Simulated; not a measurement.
# O2Sb2F2Ca2, r2SCAN with spin-orbit coupling: a self-consistent calculation at fixed positions

Program: an electronic-structure code (development build), plane waves with its own PAW datasets. The cell is a known structure type with other elements put in, then strained and with its atoms displaced. It was generated, and needn't be a real material.

## Input

Lengths are in Å, energies in eV and positions fractional. Keys for the starting density, mixing and convergence are left out.

```yaml
crystal:
  lattice:
    - [2.737836, 2.678546, -0.273554]
    - [2.535498, -2.476208, 0.01552]
    - [0.654234, 0.732932, -13.053967]
  atoms:
    - { symbol: O, position: [0.280525, 0.252297, 0.999507] }
    - { symbol: O, position: [0.727543, 0.742063, 0.997955] }
    - { symbol: Sb, position: [0.267151, 0.781645, 0.902016] }
    - { symbol: Sb, position: [0.770688, 0.237916, 0.089949] }
    - { symbol: F, position: [0.273901, 0.259452, 0.499135] }
    - { symbol: F, position: [0.738354, 0.744671, 0.505445] }
    - { symbol: Ca, position: [0.235694, 0.738851, 0.58639] }
    - { symbol: Ca, position: [0.743241, 0.225339, 0.397792] }
kpoints:
  mp_grid: { grid: [5, 5, 2], shift: [0.0, 0.5, 0.5] }
magnetization:
  noncollinear: true
  spin_orbit: true
scf:
  occupations: { method: fermi_dirac, width: 0.0401 }
hamiltonian:
  pseudopotentials: { kind: paw_fr }
  xc: r2scan
basis:
  ecutwfc: 500
```

## Result

- Free energy: -19376.9087 eV per cell, -2422.1136 eV per atom (its zero depends on the PAW datasets)
- Energy extrapolated to zero smearing: -19376.9051 eV per cell
- Valence electrons: 76
- k-points at the start of the run: 25
- Spin: spinor wavefunctions, with every site's spin moment under 0.01 μB

Electrons near each atom are the smooth valence density's integral over a sphere (radii in Å: O 0.95, Sb 1.40, F 0.96, Ca 1.40). The spheres may overlap, only waves up to 11 Å⁻¹ are summed, and the values aren't ionic charges.

| Atom | Electrons |
|---|---|
| O 1 | 5.74 |
| O 2 | 5.72 |
| Sb 3 | 12.97 |
| Sb 4 | 13.01 |
| F 5 | 6.84 |
| F 6 | 6.82 |
| Ca 7 | 8.77 |
| Ca 8 | 8.56 |

Long-wave Fourier components of the smooth valence density, as its integral over the cell times exp(-iG·r), in electrons:

| h k l | d, Å | Re | Im |
|---|---|---|---|
| 0 0 1 | 12.950 | 6.21 | 0.11 |
| 0 0 2 | 6.475 | 40.4 | 0.97 |
| 0 0 3 | 4.317 | -3.89 | 0.88 |
| 1 0 0 | 3.798 | -2.51 | 0.03 |
| 1 0 1 | 3.797 | 18.0 | -0.24 |
| 0 1 0 | 3.543 | 2.35 | -0.03 |
| 1 0 -1 | 3.509 | -17.8 | 1.46 |
| 1 0 2 | 3.507 | 4.36 | -3.07 |
| 0 1 -1 | 3.427 | 19.6 | -0.75 |
| 0 1 1 | 3.408 | -15.6 | -0.91 |
| 0 0 4 | 3.238 | -0.77 | -3.44 |
| 0 1 -2 | 3.123 | 5.84 | -2.07 |
| 0 1 2 | 3.094 | -5.58 | 2.42 |
| 1 0 -2 | 3.085 | -8.86 | 2.49 |

This state isn't known to be the ground state.
